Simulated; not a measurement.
# Si2Nd6Ga, r2SCAN: a self-consistent calculation at fixed positions

Program: an electronic-structure code (development build), plane waves with its own PAW datasets. The cell is a known structure type with other elements put in, at an estimated volume. It was generated, and needn't be a real material.

## Input

Lengths are in Å, energies in eV and positions fractional. Keys for the starting density, mixing and convergence are left out.

```yaml
crystal:
  lattice:
    - [4.210844, 7.293393, 0.0]
    - [-4.210844, 7.293393, 0.0]
    - [0.0, 0.0, 4.132787]
  atoms:
    - { symbol: Si, position: [0.3333, 0.3334, 0.5] }
    - { symbol: Si, position: [0.6667, 0.6666, 0.5] }
    - { symbol: Nd, position: [0.5996, 0.4004, 0.0] }
    - { symbol: Nd, position: [0.4004, 0.0, 0.0] }
    - { symbol: Nd, position: [0.0, 0.5996, 0.0] }
    - { symbol: Nd, position: [0.2418, 0.7582, 0.5] }
    - { symbol: Nd, position: [0.7582, 0.0, 0.5] }
    - { symbol: Nd, position: [0.0, 0.2418, 0.5] }
    - { symbol: Ga, position: [0.0, 0.0, 0.0] }
kpoints:
  mp_grid: { grid: [3, 3, 4], shift: [0.0, 0.0, 0.5] }
magnetization:
  spin_polarized: false
scf:
  occupations: { method: fermi_dirac }
hamiltonian:
  pseudopotentials: { kind: paw }
  xc: r2scan
basis:
  ecutwfc: 500
```

## Result

- Free energy: -49126.7361 eV per cell, -5458.5262 eV per atom (its zero depends on the PAW datasets)
- Energy extrapolated to zero smearing: -49125.7917 eV per cell
- Valence electrons: 105
- k-points at the start of the run: 18 (the crystal's symmetry wasn't imposed)
- Spin: not polarised

Electrons near each atom are the smooth valence density's integral over a sphere (radii in Å: Si 1.40, Nd 1.40, Ga 1.40). The spheres may overlap, only waves up to 11 Å⁻¹ are summed, and the values aren't ionic charges.

| Atom | Electrons |
|---|---|
| Si 1 | 3.10 |
| Si 2 | 3.10 |
| Nd 3 | 11.49 |
| Nd 4 | 11.49 |
| Nd 5 | 11.49 |
| Nd 6 | 11.59 |
| Nd 7 | 11.59 |
| Nd 8 | 11.59 |
| Ga 9 | 12.39 |

Long-wave Fourier components of the smooth valence density, as its integral over the cell times exp(-iG·r), in electrons:

| h k l | d, Å | Re | Im |
|---|---|---|---|
| 1 0 0 | 7.293 | 14.7 | 0.00 |
| 0 1 0 | 7.293 | 14.7 | 0.00 |
| 1 1 0 | 7.293 | 14.7 | 0.00 |
| 1 -1 0 | 4.211 | -4.78 | -2.13 |
| 2 1 0 | 4.211 | -4.78 | 2.13 |
| 1 2 0 | 4.211 | -4.78 | -2.13 |
| 0 0 1 | 4.133 | 6.16 | 0.00 |
| 2 0 0 | 3.647 | 13.5 | 0.00 |
| 0 2 0 | 3.647 | 13.5 | 0.00 |
| 2 2 0 | 3.647 | 13.5 | 0.00 |
| 0 1 1 | 3.596 | -2.01 | 0.02 |
| 0 1 -1 | 3.596 | -2.01 | 0.02 |
| 1 0 1 | 3.596 | -2.01 | 0.02 |
| 1 0 -1 | 3.596 | -2.01 | 0.02 |

This state isn't known to be the ground state.
